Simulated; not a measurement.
# S8Tb4K2Cu2, PBE: a self-consistent calculation at fixed positions

Program: an electronic-structure code (development build), plane waves with its own PAW datasets. The cell is strained, with displaced atoms. It was generated, and needn't be a real material.

## Input

Lengths are in Å, energies in eV and positions fractional. Keys for the starting density, mixing and convergence are left out.

```yaml
crystal:
  lattice:
    - [3.949954, -0.138462, -0.067419]
    - [2.209201, -7.004369, -0.063805]
    - [0.232951, -0.061472, -13.599323]
  atoms:
    - { symbol: S, position: [0.379211, 0.168907, 0.743473] }
    - { symbol: S, position: [0.475337, 0.886158, 0.251351] }
    - { symbol: Tb, position: [0.38685, 0.273433, 0.939246] }
    - { symbol: Tb, position: [0.63178, 0.699752, 0.425712] }
    - { symbol: Tb, position: [0.647564, 0.71325, 0.054077] }
    - { symbol: Tb, position: [0.459049, 0.262416, 0.5823] }
    - { symbol: K, position: [0.070989, 0.763735, 0.731837] }
    - { symbol: K, position: [0.882998, 0.251676, 0.249668] }
    - { symbol: Cu, position: [0.824219, 0.331928, 0.734449] }
    - { symbol: Cu, position: [0.134546, 0.659426, 0.239489] }
    - { symbol: S, position: [0.3281, 0.474383, 0.390603] }
    - { symbol: S, position: [0.775101, 0.496463, 0.897863] }
    - { symbol: S, position: [0.770613, 0.547246, 0.619798] }
    - { symbol: S, position: [0.271039, 0.507446, 0.122843] }
    - { symbol: S, position: [0.912816, 0.002447, 0.995567] }
    - { symbol: S, position: [0.002567, 0.026199, 0.511095] }
kpoints:
  mp_grid: { grid: [5, 3, 2], shift: [0.5, 0.5, 0.5] }
magnetization:
  spin_polarized: false
scf:
  occupations: { method: fermi_dirac }
  lower_state_search: "off"
hamiltonian:
  pseudopotentials: { kind: paw }
  xc: pbe
basis:
  ecutwfc: 420
```

## Result

- Free energy: -63318.2503 eV per cell, -3957.3906 eV per atom (its zero depends on the PAW datasets)
- Energy extrapolated to zero smearing: -63316.6534 eV per cell
- Valence electrons: 180
- k-points at the start of the run: 15
- Spin: not polarised

Electrons near each atom are the smooth valence density's integral over a sphere (radii in Å: S 1.32, Tb 1.40, K 1.40, Cu 1.40). The spheres may overlap, only waves up to 11 Å⁻¹ are summed, and the values aren't ionic charges.

| Atom | Electrons |
|---|---|
| S 1 | 5.65 |
| S 2 | 5.32 |
| Tb 3 | 16.99 |
| Tb 4 | 16.94 |
| Tb 5 | 16.93 |
| Tb 6 | 17.12 |
| K 7 | 7.87 |
| K 8 | 7.87 |
| Cu 9 | 18.98 |
| Cu 10 | 19.02 |
| S 11 | 5.50 |
| S 12 | 5.52 |
| S 13 | 5.48 |
| S 14 | 5.86 |
| S 15 | 5.36 |
| S 16 | 5.33 |

Long-wave Fourier components of the smooth valence density, as its integral over the cell times exp(-iG·r), in electrons:

| h k l | d, Å | Re | Im |
|---|---|---|---|
| 0 0 1 | 13.593 | 0.22 | 1.69 |
| 0 1 0 | 6.923 | -34.4 | -2.85 |
| 0 0 2 | 6.797 | -3.74 | -8.62 |
| 0 1 1 | 6.186 | 47.8 | 5.52 |
| 0 1 -1 | 6.151 | -48.4 | -0.58 |
| 0 1 2 | 4.867 | 7.25 | 2.24 |
| 0 1 -2 | 4.833 | 12.3 | 1.85 |
| 0 0 3 | 4.531 | 16.0 | 3.66 |
| 1 1 0 | 3.861 | -3.90 | 5.06 |
| 0 1 3 | 3.804 | 26.5 | -0.33 |
| 0 1 -3 | 3.779 | -30.3 | -8.91 |
| 1 1 1 | 3.749 | -3.50 | 5.62 |
| 1 0 0 | 3.724 | -13.4 | 11.4 |
| 1 1 -1 | 3.680 | -12.1 | 1.22 |

This state isn't known to be the ground state.
